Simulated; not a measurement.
# Rb4O4H4F4, RPBE: a self-consistent calculation at fixed positions

Program: an electronic-structure code (development build), plane waves with its own PAW datasets. The cell is a known structure type with other elements put in, at an estimated volume, with no exact symmetry. It was generated, and needn't be a real material.

## Input

Lengths are in Å, energies in eV and positions fractional. Keys for the starting density, mixing and convergence are left out.

```yaml
crystal:
  lattice:
    - [11.89468354, -0.07064556, 0.61318449]
    - [-0.02149837, 3.83148864, 0.11723361]
    - [0.28276135, 0.17764953, 5.85092419]
  atoms:
    - { symbol: Rb, position: [0.139572, 0.742348, 0.530744] }
    - { symbol: Rb, position: [0.359023, 0.247351, 0.028284] }
    - { symbol: Rb, position: [0.63697, 0.742344, 0.977729] }
    - { symbol: Rb, position: [0.859558, 0.249647, 0.469877] }
    - { symbol: O, position: [0.446616, 0.756513, 0.782492] }
    - { symbol: O, position: [0.050886, 0.252674, 0.290434] }
    - { symbol: O, position: [0.951061, 0.745857, 0.711462] }
    - { symbol: O, position: [0.552403, 0.250738, 0.20479] }
    - { symbol: H, position: [0.940821, 0.749959, 0.895914] }
    - { symbol: H, position: [0.562815, 0.249358, 0.409239] }
    - { symbol: H, position: [0.442088, 0.740949, 0.592705] }
    - { symbol: H, position: [0.061745, 0.25034, 0.100503] }
    - { symbol: F, position: [0.204298, 0.25286, 0.774341] }
    - { symbol: F, position: [0.295381, 0.751302, 0.283144] }
    - { symbol: F, position: [0.701978, 0.242941, 0.733643] }
    - { symbol: F, position: [0.797851, 0.744431, 0.221134] }
kpoints:
  mp_grid: { grid: [2, 5, 3], shift: [0.0, 0.0, 0.0] }
magnetization:
  spin_polarized: false
scf:
  occupations: { method: methfessel_paxton, width: 0.0444 }
  lower_state_search: "off"
hamiltonian:
  pseudopotentials: { kind: paw }
  xc: rpbe
basis:
  ecutwfc: 420
```

## Result

- Free energy: -18671.4148 eV per cell, -1166.9634 eV per atom (its zero depends on the PAW datasets)
- Energy extrapolated to zero smearing: -18671.4152 eV per cell
- Valence electrons: 92
- k-points at the start of the run: 16
- Spin: not polarised

Electrons near each atom are the smooth valence density's integral over a sphere (radii in Å: Rb 1.40, O 0.95, H 0.66, F 0.96). The spheres may overlap, only waves up to 11 Å⁻¹ are summed, and the values aren't ionic charges.

| Atom | Electrons |
|---|---|
| Rb 1 | 7.60 |
| Rb 2 | 7.58 |
| Rb 3 | 7.59 |
| Rb 4 | 7.59 |
| O 5 | 5.53 |
| O 6 | 5.55 |
| O 7 | 5.57 |
| O 8 | 5.48 |
| H 9 | 0.81 |
| H 10 | 0.62 |
| H 11 | 0.74 |
| H 12 | 0.76 |
| F 13 | 6.62 |
| F 14 | 6.64 |
| F 15 | 6.63 |
| F 16 | 6.62 |

Long-wave Fourier components of the smooth valence density, as its integral over the cell times exp(-iG·r), in electrons:

| h k l | d, Å | Re | Im |
|---|---|---|---|
| 1 0 0 | 11.850 | 0.00 | -0.26 |
| 2 0 0 | 5.925 | -7.27 | -0.19 |
| 0 0 1 | 5.820 | 0.15 | 0.07 |
| 1 0 1 | 5.444 | -18.4 | 0.76 |
| 1 0 -1 | 5.029 | -18.9 | 0.98 |
| 2 0 1 | 4.377 | 4.49 | -0.29 |
| 2 0 -1 | 3.959 | -4.58 | -0.63 |
| 3 0 0 | 3.950 | 0.38 | 0.55 |
| 0 1 0 | 3.826 | -0.48 | -0.04 |
| 1 -1 0 | 3.658 | -0.72 | -0.12 |
| 1 1 0 | 3.624 | -0.39 | 0.09 |
| 3 0 1 | 3.432 | 12.2 | 0.58 |
| 0 1 1 | 3.292 | 0.12 | -0.35 |
| 2 -1 0 | 3.238 | 7.14 | 0.08 |

This state isn't known to be the ground state.
